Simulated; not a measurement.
# P2K3NaO8, PBE: a self-consistent calculation at fixed positions

Program: an electronic-structure code (development build), plane waves with its own PAW datasets. The cell is a known structure type with other elements put in, then strained and with its atoms displaced. It was generated, and needn't be a real material.

## Input

Lengths are in Å, energies in eV and positions fractional. Keys for the starting density, mixing and convergence are left out.

```yaml
crystal:
  lattice:
    - [5.827856, -0.048666, -0.000704]
    - [-2.956074, 5.082719, -0.159813]
    - [-0.000901, -0.236486, 7.531637]
  atoms:
    - { symbol: P, position: [0.318099, 0.648635, 0.273179] }
    - { symbol: P, position: [0.658197, 0.316936, 0.7175] }
    - { symbol: K, position: [0.334843, 0.68029, 0.820697] }
    - { symbol: K, position: [0.652127, 0.313213, 0.163739] }
    - { symbol: K, position: [0.00126, 0.008861, 0.503652] }
    - { symbol: Na, position: [0.993892, 0.028136, 0.998451] }
    - { symbol: O, position: [0.342325, 0.661838, 0.482754] }
    - { symbol: O, position: [0.6767, 0.330147, 0.507826] }
    - { symbol: O, position: [0.177108, 0.363755, 0.198874] }
    - { symbol: O, position: [0.628048, 0.804467, 0.193989] }
    - { symbol: O, position: [0.174391, 0.817828, 0.200269] }
    - { symbol: O, position: [0.369635, 0.18475, 0.79893] }
    - { symbol: O, position: [0.827336, 0.640641, 0.798581] }
    - { symbol: O, position: [0.808804, 0.192895, 0.801808] }
kpoints:
  mp_grid: { grid: [4, 4, 3], shift: [0.0, 0.0, 0.0] }
magnetization:
  spin_polarized: false
scf:
  occupations: { method: fermi_dirac }
  lower_state_search: "off"
hamiltonian:
  pseudopotentials: { kind: paw }
  xc: pbe
basis:
  ecutwfc: 420
```

## Result

- Free energy: -12157.7425 eV per cell, -868.4102 eV per atom (its zero depends on the PAW datasets)
- Energy extrapolated to zero smearing: -12157.5200 eV per cell
- Valence electrons: 94
- k-points at the start of the run: 26
- Spin: not polarised

Electrons near each atom are the smooth valence density's integral over a sphere (radii in Å: P 1.39, K 1.40, Na 1.40, O 0.95). The spheres may overlap, only waves up to 11 Å⁻¹ are summed, and the values aren't ionic charges.

| Atom | Electrons |
|---|---|
| P 1 | 8.38 |
| P 2 | 8.50 |
| K 3 | 7.85 |
| K 4 | 7.85 |
| K 5 | 7.81 |
| Na 6 | 8.38 |
| O 7 | 5.73 |
| O 8 | 5.71 |
| O 9 | 5.86 |
| O 10 | 5.64 |
| O 11 | 5.62 |
| O 12 | 5.76 |
| O 13 | 5.61 |
| O 14 | 5.81 |

Long-wave Fourier components of the smooth valence density, as its integral over the cell times exp(-iG·r), in electrons:

| h k l | d, Å | Re | Im |
|---|---|---|---|
| 0 0 1 | 7.520 | 5.92 | 0.33 |
| 1 -1 0 | 5.084 | -0.37 | 1.65 |
| 0 1 0 | 5.050 | 1.44 | -2.30 |
| 1 0 0 | 5.011 | 0.67 | 0.15 |
| 0 1 -1 | 4.321 | -1.13 | -1.79 |
| 1 -1 1 | 4.274 | 10.4 | -0.49 |
| 1 0 -1 | 4.234 | 10.4 | 0.47 |
| 1 -1 -1 | 4.153 | -2.92 | 1.54 |
| 1 0 1 | 4.110 | -2.54 | 0.39 |
| 0 1 1 | 4.075 | 10.2 | -0.39 |
| 0 0 2 | 3.760 | -12.0 | -0.81 |
| 0 1 -2 | 3.111 | 14.4 | -1.90 |
| 1 -1 2 | 3.069 | 7.65 | 1.33 |
| 1 0 -2 | 3.055 | 6.77 | 1.37 |

This state isn't known to be the ground state.
